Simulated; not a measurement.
# Hf4Zn8, a composed functional: a self-consistent calculation at fixed positions

Program: an electronic-structure code (development build), plane waves with its own PAW datasets. The cell is strained, with displaced atoms. It was generated, and needn't be a real material.

## Input

Lengths are in Å, energies in eV and positions fractional. Keys for the starting density, mixing and convergence are left out.

```yaml
crystal:
  lattice:
    - [-3.449002, 7.117589, 3.713194]
    - [3.571572, 0.145548, 3.544669]
    - [3.668596, 3.64433, 0.048524]
  atoms:
    - { symbol: Hf, position: [0.014562, 0.972799, 0.035379] }
    - { symbol: Hf, position: [0.491431, 0.50248, 0.019125] }
    - { symbol: Hf, position: [0.099978, 0.379717, 0.258731] }
    - { symbol: Hf, position: [0.623339, 0.873794, 0.259245] }
    - { symbol: Zn, position: [0.324559, 0.914557, 0.62783] }
    - { symbol: Zn, position: [0.823969, 0.447857, 0.629312] }
    - { symbol: Zn, position: [0.059209, 0.692118, 0.63067] }
    - { symbol: Zn, position: [0.54685, 0.185222, 0.636556] }
    - { symbol: Zn, position: [0.302041, 0.957553, 0.120019] }
    - { symbol: Zn, position: [0.805766, 0.429791, 0.154469] }
    - { symbol: Zn, position: [0.330622, 0.458212, 0.641028] }
    - { symbol: Zn, position: [0.798591, 0.936361, 0.636319] }
kpoints:
  mp_grid: { grid: [2, 4, 4], shift: [0.0, 0.0, 0.5] }
magnetization:
  spin_polarized: false
scf:
  occupations: { method: fermi_dirac }
  lower_state_search: "off"
hamiltonian:
  pseudopotentials: { kind: paw }
  xc: { exchange: b88, correlation: vwn5 }
basis:
  ecutwfc: 420
```

## Result

- Free energy: -90258.4980 eV per cell, -7521.5415 eV per atom (its zero depends on the PAW datasets)
- Energy extrapolated to zero smearing: -90258.3310 eV per cell
- Valence electrons: 200
- k-points at the start of the run: 16
- Spin: not polarised

Electrons near each atom are the smooth valence density's integral over a sphere (radii in Å: Hf 1.40, Zn 1.40). The spheres may overlap, only waves up to 11 Å⁻¹ are summed, and the values aren't ionic charges.

| Atom | Electrons |
|---|---|
| Hf 1 | 24.17 |
| Hf 2 | 24.03 |
| Hf 3 | 24.13 |
| Hf 4 | 24.02 |
| Zn 5 | 11.81 |
| Zn 6 | 11.75 |
| Zn 7 | 11.74 |
| Zn 8 | 11.82 |
| Zn 9 | 11.81 |
| Zn 10 | 11.77 |
| Zn 11 | 11.86 |
| Zn 12 | 11.74 |

Long-wave Fourier components of the smooth valence density, as its integral over the cell times exp(-iG·r), in electrons:

| h k l | d, Å | Re | Im |
|---|---|---|---|
| 1 0 0 | 8.255 | 0.07 | -0.81 |
| 0 1 1 | 4.375 | -0.82 | -0.83 |
| 1 0 1 | 4.309 | 3.20 | -11.5 |
| 0 1 0 | 4.224 | -1.16 | 6.16 |
| 1 1 1 | 4.223 | 10.8 | 11.6 |
| 0 0 1 | 4.146 | 11.8 | -19.4 |
| 2 0 0 | 4.128 | 22.9 | -11.9 |
| 1 -1 0 | 3.999 | 9.02 | 9.42 |
| 1 -1 -1 | 3.587 | 5.34 | -2.83 |
| 2 0 1 | 3.561 | -7.89 | -11.6 |
| 1 1 0 | 3.561 | 0.14 | -0.81 |
| 2 1 1 | 3.347 | 1.17 | 1.86 |
| 1 0 -1 | 3.300 | -2.48 | 1.60 |
| 2 -1 0 | 3.188 | -8.31 | -5.85 |

This state isn't known to be the ground state.
